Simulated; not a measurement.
# GeS4SrLi2, r2SCAN: a self-consistent calculation at fixed positions

Program: an electronic-structure code (development build), plane waves with its own PAW datasets. The cell is strained, with displaced atoms. It was generated, and needn't be a real material.

## Input

Lengths are in Å, energies in eV and positions fractional. Keys for the starting density, mixing and convergence are left out.

```yaml
crystal:
  lattice:
    - [-3.325864, 3.189643, 4.047625]
    - [3.22638, -3.175983, 3.952129]
    - [3.367642, 3.217761, -4.036095]
  atoms:
    - { symbol: Ge, position: [0.537184, 0.525712, 0.04545] }
    - { symbol: S, position: [0.162312, 0.518392, 0.016275] }
    - { symbol: S, position: [0.473954, 0.440183, 0.600705] }
    - { symbol: S, position: [0.582334, 0.198589, 0.066088] }
    - { symbol: S, position: [0.892996, 0.851348, 0.431119] }
    - { symbol: Sr, position: [0.993829, 0.989271, 0.999732] }
    - { symbol: Li, position: [0.698104, 0.194838, 0.479762] }
    - { symbol: Li, position: [0.24396, 0.760916, 0.507146] }
kpoints:
  mp_grid: { grid: [4, 4, 4], shift: [0.0, 0.5, 0.5] }
magnetization:
  spin_polarized: false
scf:
  occupations: { method: gaussian, width: 0.2201 }
  lower_state_search: "off"
hamiltonian:
  pseudopotentials: { kind: paw }
  xc: r2scan
total_charge: -2
basis:
  ecutwfc: 500
```

## Result

- Free energy: -11886.2030 eV per cell, -1485.7754 eV per atom (its zero depends on the PAW datasets)
- Energy extrapolated to zero smearing: -11886.1776 eV per cell
- Valence electrons: 56
- k-points at the start of the run: 32
- Spin: not polarised

Electrons near each atom are the smooth valence density's integral over a sphere (radii in Å: Ge 1.40, S 1.32, Sr 1.40, Li 1.40). The spheres may overlap, only waves up to 11 Å⁻¹ are summed, and the values aren't ionic charges.

| Atom | Electrons |
|---|---|
| Ge 1 | 13.80 |
| S 2 | 5.53 |
| S 3 | 5.50 |
| S 4 | 5.67 |
| S 5 | 5.68 |
| Sr 6 | 8.10 |
| Li 7 | 3.03 |
| Li 8 | 2.95 |

Long-wave Fourier components of the smooth valence density, as its integral over the cell times exp(-iG·r), in electrons:

| h k l | d, Å | Re | Im |
|---|---|---|---|
| 1 0 -1 | 5.151 | -7.50 | -1.30 |
| 0 1 0 | 5.025 | -8.42 | 0.66 |
| 1 0 0 | 5.010 | -7.69 | 3.36 |
| 0 1 -1 | 4.991 | -8.34 | -2.68 |
| 0 0 1 | 4.624 | 14.2 | -4.87 |
| 1 -1 0 | 4.565 | 16.3 | -2.73 |
| 1 1 -1 | 3.999 | 7.10 | -1.84 |
| 1 -1 -1 | 3.296 | 10.0 | 2.14 |
| 1 -1 1 | 3.204 | 8.61 | 0.17 |
| 1 1 -2 | 3.047 | 15.9 | 12.0 |
| 2 0 -1 | 3.038 | 15.6 | -8.94 |
| 1 1 0 | 3.003 | 18.4 | 7.13 |
| 0 2 -1 | 2.978 | 18.0 | -7.10 |
| 1 0 -2 | 2.784 | -3.11 | -8.04 |

This state isn't known to be the ground state.
